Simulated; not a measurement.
# TaO2, PBE: a self-consistent calculation at fixed positions

Program: an electronic-structure code (development build), plane waves with its own PAW datasets. The system is an isolated atom, molecule or cluster in a periodic box.

## Input

Lengths are in Å, energies in eV and positions fractional. Keys for the starting density, mixing and convergence are left out.

```yaml
crystal:
  lattice:
    - [9.578067, 0.0, 0.0]
    - [0.0, 10.262701, 0.0]
    - [0.0, 0.0, 9.203371]
  atoms:
    - { symbol: Ta, position: [0.555108715, 0.444758433, 0.432784143], spin: 0.3333 }
    - { symbol: O, position: [0.57104675, 0.608866813, 0.496087953], spin: 0.3333 }
    - { symbol: O, position: [0.42895325, 0.391133187, 0.567215857], spin: 0.3333 }
kpoints:
  mp_grid: { grid: [1, 1, 1], shift: [0.0, 0.0, 0.0] }
magnetization:
  spin_polarized: true
scf:
  occupations: { method: fermi_dirac }
hamiltonian:
  pseudopotentials: { kind: paw }
  xc: pbe
basis:
  ecutwfc: 420
```

## Result

- Free energy: -11064.0200 eV per cell, -3688.0067 eV per atom (its zero depends on the PAW datasets)
- Energy extrapolated to zero smearing: -11064.0194 eV per cell
- Valence electrons: 25
- k-points at the start of the run: 1
- Spin: collinear
- Total spin moment of the cell: about 1.0 μB

Electrons near each atom are the smooth valence density's integral over a sphere (radii in Å: Ta 1.40, O 0.95). The spheres may overlap, only waves up to 11 Å⁻¹ are summed, and the values aren't ionic charges. The spin moments are the program's own, from other spheres that don't overlap.

| Atom | Electrons | Spin moment, μB |
|---|---|---|
| Ta 1 | 11.79 | 0.16 |
| O 2 | 5.61 | -0.06 |
| O 3 | 5.58 | -0.06 |

Long-wave Fourier components of the smooth valence density, as its integral over the cell times exp(-iG·r), in electrons:

| h k l | d, Å | Re | Im |
|---|---|---|---|
| 0 1 0 | 10.263 | -20.4 | -3.84 |
| 1 0 0 | 9.578 | -21.8 | 3.78 |
| 0 0 1 | 9.203 | -22.1 | -2.15 |
| 1 1 0 | 7.002 | 15.7 | 0.02 |
| 1 -1 0 | 7.002 | 19.9 | -6.74 |
| 0 1 1 | 6.852 | 18.2 | 5.19 |
| 0 1 -1 | 6.852 | 17.7 | 0.70 |
| 1 0 1 | 6.636 | 21.8 | -1.53 |
| 1 0 -1 | 6.636 | 16.8 | -5.38 |
| 1 1 1 | 5.573 | -16.0 | -2.60 |
| 1 1 -1 | 5.573 | -11.4 | 3.49 |
| 1 -1 1 | 5.573 | -19.6 | 4.67 |
| 1 -1 -1 | 5.573 | -15.8 | 6.65 |
| 0 2 0 | 5.131 | 9.64 | 6.06 |

This state isn't known to be the ground state.
